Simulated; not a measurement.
# Li2Fe2O4, r2SCAN: a self-consistent calculation at fixed positions

Program: an electronic-structure code (development build), plane waves with its own PAW datasets. The cell is a known structure type with other elements put in, at an estimated volume. It was generated, and needn't be a real material.

## Input

Lengths are in Å, energies in eV and positions fractional. Keys for the starting density, mixing and convergence are left out.

```yaml
crystal:
  lattice:
    - [4.47507991, 0.0, 0.0]
    - [0.0, 2.74409978, 0.0]
    - [0.0, 0.0, 5.62257859]
  atoms:
    - { symbol: Li, position: [0.25, 0.25, 0.083] }
    - { symbol: Li, position: [0.75, 0.75, 0.917] }
    - { symbol: Fe, position: [0.25, 0.25, 0.631] }
    - { symbol: Fe, position: [0.75, 0.75, 0.369] }
    - { symbol: O, position: [0.75, 0.25, 0.141] }
    - { symbol: O, position: [0.25, 0.75, 0.859] }
    - { symbol: O, position: [0.75, 0.25, 0.612] }
    - { symbol: O, position: [0.25, 0.75, 0.388] }
kpoints:
  mp_grid: { grid: [4, 7, 3], shift: [0.5, 0.0, 0.5] }
magnetization:
  spin_polarized: false
scf:
  occupations: { method: cold, width: 0.0635 }
  lower_state_search: "off"
hamiltonian:
  pseudopotentials: { kind: paw }
  xc: r2scan
basis:
  ecutwfc: 500
```

## Result

- Free energy: -11657.3249 eV per cell, -1457.1656 eV per atom (its zero depends on the PAW datasets)
- Energy extrapolated to zero smearing: -11657.3232 eV per cell
- Valence electrons: 62
- k-points at the start of the run: 16
- Spin: not polarised

Electrons near each atom are the smooth valence density's integral over a sphere (radii in Å: Li 1.40, Fe 1.40, O 0.95). The spheres may overlap, only waves up to 11 Å⁻¹ are summed, and the values aren't ionic charges.

| Atom | Electrons |
|---|---|
| Li 1 | 3.80 |
| Li 2 | 3.80 |
| Fe 3 | 16.51 |
| Fe 4 | 16.51 |
| O 5 | 5.78 |
| O 6 | 5.78 |
| O 7 | 5.70 |
| O 8 | 5.70 |

Long-wave Fourier components of the smooth valence density, as the integral over the cell of the density times exp(-iG·r), in electrons:

| h k l | d, Å | Re | Im |
|---|---|---|---|
| 0 0 1 | 5.623 | -16.4 | 0.00 |
| 1 0 1 | 3.501 | 17.2 | 0.00 |
| 1 0 -1 | 3.501 | -17.2 | 0.00 |
| 0 0 2 | 2.811 | -0.12 | 0.00 |
| 0 1 1 | 2.466 | 11.9 | 0.00 |
| 0 1 -1 | 2.466 | -11.9 | 0.00 |
| 1 0 2 | 2.381 | -7.64 | 0.00 |
| 1 0 -2 | 2.381 | 7.64 | 0.00 |
| 1 1 0 | 2.339 | -7.90 | 0.00 |
| 1 -1 0 | 2.339 | 7.90 | 0.00 |
| 2 0 0 | 2.237 | -35.8 | 0.00 |
| 1 1 1 | 2.160 | 8.77 | 0.00 |
| 1 1 -1 | 2.160 | 8.77 | 0.00 |
| 1 -1 1 | 2.160 | -8.77 | 0.00 |

This state isn't known to be the ground state. Spin polarisation was switched off, and a magnetic state may lie much lower.
